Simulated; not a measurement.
# Ir3Nb, r2SCAN: a self-consistent calculation at fixed positions

Program: an electronic-structure code (development build), plane waves with its own PAW datasets. The cell is a known structure type with other elements put in, at an estimated volume. It was generated, and needn't be a real material.

## Input

Lengths are in Å, energies in eV and positions fractional. Keys for the starting density, mixing and convergence are left out.

```yaml
crystal:
  lattice:
    - [3.90875323, 0.0, 0.0]
    - [0.0, 3.90875323, 0.0]
    - [0.0, 0.0, 3.90875323]
  atoms:
    - { symbol: Ir, position: [0.0, 0.5, 0.5] }
    - { symbol: Ir, position: [0.5, 0.0, 0.5] }
    - { symbol: Ir, position: [0.5, 0.5, 0.0] }
    - { symbol: Nb, position: [0.0, 0.0, 0.0] }
kpoints:
  mp_grid: { grid: [5, 5, 5], shift: [0.5, 0.5, 0.5] }
magnetization:
  spin_polarized: false
scf:
  occupations: { method: fermi_dirac }
  lower_state_search: "off"
hamiltonian:
  pseudopotentials: { kind: paw }
  xc: r2scan
basis:
  ecutwfc: 500
```

## Result

- Free energy: -40412.5320 eV per cell, -10103.1330 eV per atom (its zero depends on the PAW datasets)
- Energy extrapolated to zero smearing: -40412.5093 eV per cell
- Valence electrons: 64
- k-points at the start of the run: 10
- Spin: not polarised

Electrons near each atom are the smooth valence density's integral over a sphere (radii in Å: Ir 1.40, Nb 1.40). The spheres may overlap, only waves up to 11 Å⁻¹ are summed, and the values aren't ionic charges.

| Atom | Electrons |
|---|---|
| Ir 1 | 16.22 |
| Ir 2 | 16.22 |
| Ir 3 | 16.22 |
| Nb 4 | 11.49 |

Long-wave Fourier components of the smooth valence density, as its integral over the cell times exp(-iG·r), in electrons:

| h k l | d, Å | Re | Im |
|---|---|---|---|
| 0 0 1 | 3.909 | -3.67 | 0.00 |
| 0 1 0 | 3.909 | -3.67 | 0.00 |
| 1 0 0 | 3.909 | -3.67 | 0.00 |
| 0 1 1 | 2.764 | -3.04 | 0.00 |
| 0 1 -1 | 2.764 | -3.04 | 0.00 |
| 1 0 1 | 2.764 | -3.04 | 0.00 |
| 1 0 -1 | 2.764 | -3.04 | 0.00 |
| 1 1 0 | 2.764 | -3.04 | 0.00 |
| 1 -1 0 | 2.764 | -3.04 | 0.00 |
| 1 1 1 | 2.257 | 25.3 | 0.00 |
| 1 1 -1 | 2.257 | 25.3 | 0.00 |
| 1 -1 1 | 2.257 | 25.3 | 0.00 |
| 1 -1 -1 | 2.257 | 25.3 | 0.00 |
| 0 0 2 | 1.954 | 19.7 | 0.00 |

This state isn't known to be the ground state.
